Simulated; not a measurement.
# AlBeIn2, PBE: a self-consistent calculation at fixed positions

Program: an electronic-structure code (development build), plane waves with its own PAW datasets. The cell is a known structure type with other elements put in, then strained and with its atoms displaced. It was generated, and needn't be a real material.

## Input

Lengths are in Å, energies in eV and positions fractional. Keys for the starting density, mixing and convergence are left out.

```yaml
crystal:
  lattice:
    - [-0.063256, 3.408402, 3.44681]
    - [3.21575, 0.090019, 3.293535]
    - [3.195532, 3.23491, 0.110237]
  atoms:
    - { symbol: Al, position: [0.011264, 0.004543, 0.989262] }
    - { symbol: Be, position: [0.508063, 0.493296, 0.509348] }
    - { symbol: In, position: [0.257566, 0.251472, 0.251803] }
    - { symbol: In, position: [0.757105, 0.74797, 0.748575] }
kpoints:
  mp_grid: { grid: [5, 5, 5], shift: [0.0, 0.5, 0.5] }
magnetization:
  spin_polarized: false
scf:
  occupations: { method: fermi_dirac }
  lower_state_search: "off"
hamiltonian:
  pseudopotentials: { kind: paw }
  xc: pbe
basis:
  ecutwfc: 420
```

## Result

- Free energy: -11823.7541 eV per cell, -2955.9385 eV per atom (its zero depends on the PAW datasets)
- Energy extrapolated to zero smearing: -11823.7271 eV per cell
- Valence electrons: 31
- k-points at the start of the run: 63
- Spin: not polarised

Electrons near each atom are the smooth valence density's integral over a sphere (radii in Å: Al 1.40, Be 1.31, In 1.40). The spheres may overlap, only waves up to 11 Å⁻¹ are summed, and the values aren't ionic charges.

| Atom | Electrons |
|---|---|
| Al 1 | 2.12 |
| Be 2 | 1.54 |
| In 3 | 11.62 |
| In 4 | 11.61 |

Long-wave Fourier components of the smooth valence density, as its integral over the cell times exp(-iG·r), in electrons:

| h k l | d, Å | Re | Im |
|---|---|---|---|
| 1 0 0 | 3.930 | 0.18 | -0.03 |
| 1 1 1 | 3.830 | 0.59 | 0.01 |
| 0 1 0 | 3.696 | -0.05 | -0.07 |
| 0 0 1 | 3.665 | -0.05 | 0.12 |
| 1 1 0 | 3.307 | -15.0 | 0.65 |
| 1 0 1 | 3.268 | -14.9 | 0.69 |
| 0 1 1 | 3.236 | -14.8 | 0.01 |
| 2 1 1 | 2.423 | 12.4 | -1.14 |
| 1 -1 0 | 2.329 | 11.7 | -0.57 |
| 1 0 -1 | 2.326 | 11.7 | -0.52 |
| 1 2 1 | 2.300 | 11.5 | -0.50 |
| 1 1 2 | 2.272 | 11.2 | -0.54 |
| 0 1 -1 | 2.237 | 11.0 | 0.05 |
| 2 2 1 | 2.021 | -0.45 | 0.04 |

This state isn't known to be the ground state.
